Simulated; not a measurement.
# Cs2CdCl4, PBEsol: a self-consistent calculation at fixed positions

Program: an electronic-structure code (development build), plane waves with its own PAW datasets. The cell is a slab in vacuum. It was generated, and needn't be a real material.

## Input

Lengths are in Å, energies in eV and positions fractional. Keys for the starting density, mixing and convergence are left out.

```yaml
crystal:
  lattice:
    - [5.113082, 0.0, 0.0]
    - [2.556252, -8.59378, 0.0]
    - [0.0, 0.0, 18.68077388]
  atoms:
    - { symbol: Cs, position: [0.261931, 0.447286, 0.61767799] }
    - { symbol: Cs, position: [0.634738, 0.744924, 0.41339608] }
    - { symbol: Cd, position: [0.973419, 0.108275, 0.5113963] }
    - { symbol: Cl, position: [0.075343, 0.838964, 0.54876213] }
    - { symbol: Cl, position: [0.808793, 0.372788, 0.47608992] }
    - { symbol: Cl, position: [0.454333, 0.110058, 0.51111118] }
    - { symbol: Cl, position: [0.958336, 0.014092, 0.38232201] }
kpoints:
  mp_grid: { grid: [4, 2, 1], shift: [0.0, 0.5, 0.0] }
magnetization:
  spin_polarized: false
scf:
  occupations: { method: fermi_dirac }
hamiltonian:
  pseudopotentials: { kind: paw }
  xc: pbesol
basis:
  ecutwfc: 420
efield:
  axis: 3
  dipole_correction: true
  amplitude: 0.194
```

## Result

- Free energy: -23608.3469 eV per cell, -3372.6210 eV per atom (its zero depends on the PAW datasets)
- Energy extrapolated to zero smearing: -23608.3469 eV per cell
- Valence electrons: 66
- k-points at the start of the run: 4
- Spin: not polarised

Electrons near each atom are the smooth valence density's integral over a sphere (radii in Å: Cs 1.40, Cd 1.40, Cl 1.28). The spheres may overlap, only waves up to 11 Å⁻¹ are summed, and the values aren't ionic charges.

| Atom | Electrons |
|---|---|
| Cs 1 | 6.66 |
| Cs 2 | 6.68 |
| Cd 3 | 18.82 |
| Cl 4 | 6.21 |
| Cl 5 | 6.22 |
| Cl 6 | 6.23 |
| Cl 7 | 6.19 |

Long-wave Fourier components of the smooth valence density, as its integral over the cell times exp(-iG·r), in electrons:

| h k l | d, Å | Re | Im |
|---|---|---|---|
| 0 0 1 | 18.681 | -59.0 | -0.61 |
| 0 0 2 | 9.340 | 42.2 | 0.37 |
| 0 1 0 | 8.594 | 18.1 | -10.6 |
| 0 1 1 | 7.807 | -14.1 | 5.19 |
| 0 1 -1 | 7.807 | -21.3 | 16.7 |
| 0 1 2 | 6.324 | 11.5 | -5.64 |
| 0 1 -2 | 6.324 | 22.0 | -18.5 |
| 0 0 3 | 6.227 | -24.5 | 1.17 |
| 0 1 3 | 5.042 | -10.7 | 12.7 |
| 0 1 -3 | 5.042 | -19.5 | 14.4 |
| 1 0 0 | 4.901 | 19.4 | 3.83 |
| 1 1 0 | 4.901 | 16.5 | -5.65 |
| 1 0 1 | 4.740 | -9.88 | -4.35 |
| 1 0 -1 | 4.740 | -26.4 | -4.34 |

This state isn't known to be the ground state.
